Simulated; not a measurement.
# SbPb, r2SCAN: a self-consistent calculation at fixed positions

Program: an electronic-structure code (development build), plane waves with its own PAW datasets. The cell is a crystal's, with a point defect. It was generated, and needn't be a real material.

## Input

Lengths are in Å, energies in eV and positions fractional. Keys for the starting density, mixing and convergence are left out.

```yaml
crystal:
  lattice:
    - [-0.043057, 3.274794, 3.370173]
    - [3.398474, -0.14848, 3.475596]
    - [3.378916, 3.360659, -0.128922]
  atoms:
    - { symbol: Sb, position: [0.021481, 0.028954, 0.008114] }
    - { symbol: Pb, position: [0.25004, 0.250941, 0.186242] }
kpoints:
  mp_grid: { grid: [5, 5, 5], shift: [0.0, 0.0, 0.5] }
magnetization:
  spin_polarized: false
scf:
  occupations: { method: cold, width: 0.1613 }
  lower_state_search: "off"
hamiltonian:
  pseudopotentials: { kind: paw }
  xc: r2scan
basis:
  ecutwfc: 500
```

## Result

- Free energy: -18418.2761 eV per cell, -9209.1380 eV per atom (its zero depends on the PAW datasets)
- Energy extrapolated to zero smearing: -18418.2775 eV per cell
- Valence electrons: 29
- k-points at the start of the run: 63
- Spin: not polarised

Electrons near each atom are the smooth valence density's integral over a sphere (radii in Å: Sb 1.40, Pb 1.40). The spheres may overlap, only waves up to 11 Å⁻¹ are summed, and the values aren't ionic charges.

| Atom | Electrons |
|---|---|
| Sb 1 | 13.23 |
| Pb 2 | 12.16 |

Long-wave Fourier components of the smooth valence density, as its integral over the cell times exp(-iG·r), in electrons:

| h k l | d, Å | Re | Im |
|---|---|---|---|
| 0 1 0 | 4.063 | 10.7 | -11.6 |
| 0 0 1 | 4.031 | 14.6 | -9.38 |
| 1 0 0 | 3.901 | 10.6 | -10.8 |
| 1 1 1 | 3.836 | 6.39 | 4.67 |
| 1 1 0 | 3.481 | 0.86 | -3.03 |
| 0 1 1 | 3.410 | 1.72 | -5.47 |
| 1 0 1 | 3.386 | 1.84 | -5.05 |
| 0 1 -1 | 2.514 | 13.1 | -3.41 |
| 1 0 -1 | 2.445 | 12.7 | -2.91 |
| 1 2 1 | 2.426 | 11.5 | -1.63 |
| 1 -1 0 | 2.425 | 13.0 | 0.38 |
| 1 1 2 | 2.380 | 10.4 | 1.13 |
| 2 1 1 | 2.348 | 11.2 | -1.28 |
| 1 1 -1 | 2.131 | 4.15 | -6.02 |

This state isn't known to be the ground state.
